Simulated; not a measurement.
# BaCe2OsO5, revPBE: a self-consistent calculation at fixed positions

Program: an electronic-structure code (development build), plane waves with its own PAW datasets. The cell is a known structure type with other elements put in, at an estimated volume. It was generated, and needn't be a real material.

## Input

Lengths are in Å, energies in eV and positions fractional. Keys for the starting density, mixing and convergence are left out.

```yaml
crystal:
  lattice:
    - [0.0, 5.939891, 0.0]
    - [3.883283, 0.0, 0.0]
    - [1.941641, 2.969946, -5.851642]
  atoms:
    - { symbol: Ba, position: [0.0, 0.0, 0.0] }
    - { symbol: Ce, position: [0.7032, 0.2032, 0.5936] }
    - { symbol: Ce, position: [0.2968, 0.7968, 0.4064] }
    - { symbol: Os, position: [0.5, 0.5, 0.0] }
    - { symbol: O, position: [0.112, 0.352, 0.296] }
    - { symbol: O, position: [0.592, 0.352, 0.296] }
    - { symbol: O, position: [0.888, 0.648, 0.704] }
    - { symbol: O, position: [0.408, 0.648, 0.704] }
    - { symbol: O, position: [0.5, 0.0, 0.0] }
kpoints:
  mp_grid: { grid: [4, 5, 3], shift: [0.5, 0.5, 0.0] }
magnetization:
  spin_polarized: false
scf:
  occupations: { method: fermi_dirac }
  lower_state_search: "off"
hamiltonian:
  pseudopotentials: { kind: paw }
  xc: revpbe
basis:
  ecutwfc: 420
```

## Result

- Free energy: -33366.7659 eV per cell, -3707.4184 eV per atom (its zero depends on the PAW datasets)
- Energy extrapolated to zero smearing: -33366.5508 eV per cell
- Valence electrons: 80
- k-points at the start of the run: 30
- Spin: not polarised

Electrons near each atom are the smooth valence density's integral over a sphere (radii in Å: Ba 1.40, Ce 1.40, Os 1.40, O 0.95). The spheres may overlap, only waves up to 11 Å⁻¹ are summed, and the values aren't ionic charges.

| Atom | Electrons |
|---|---|
| Ba 1 | 7.40 |
| Ce 2 | 9.51 |
| Ce 3 | 9.51 |
| Os 4 | 15.19 |
| O 5 | 5.65 |
| O 6 | 5.65 |
| O 7 | 5.65 |
| O 8 | 5.65 |
| O 9 | 5.89 |

Long-wave Fourier components of the smooth valence density, as its integral over the cell times exp(-iG·r), in electrons:

| h k l | d, Å | Re | Im |
|---|---|---|---|
| 0 0 1 | 5.852 | 4.87 | 0.00 |
| 1 0 0 | 5.297 | -17.6 | 0.00 |
| 1 0 1 | 5.297 | -17.6 | 0.00 |
| 0 1 0 | 3.686 | -9.50 | 0.00 |
| 0 1 1 | 3.686 | -9.50 | 0.00 |
| 1 0 2 | 3.261 | -1.27 | 0.00 |
| 1 0 -1 | 3.261 | -1.27 | 0.00 |
| 1 1 1 | 3.250 | -0.38 | 0.00 |
| 1 -1 0 | 3.250 | -0.38 | 0.00 |
| 2 0 1 | 2.970 | 8.14 | 0.00 |
| 0 0 2 | 2.926 | 5.11 | 0.00 |
| 1 1 0 | 2.841 | 14.0 | 0.00 |
| 1 1 2 | 2.841 | 14.0 | 0.00 |
| 1 -1 1 | 2.841 | 14.0 | 0.00 |

This state isn't known to be the ground state.
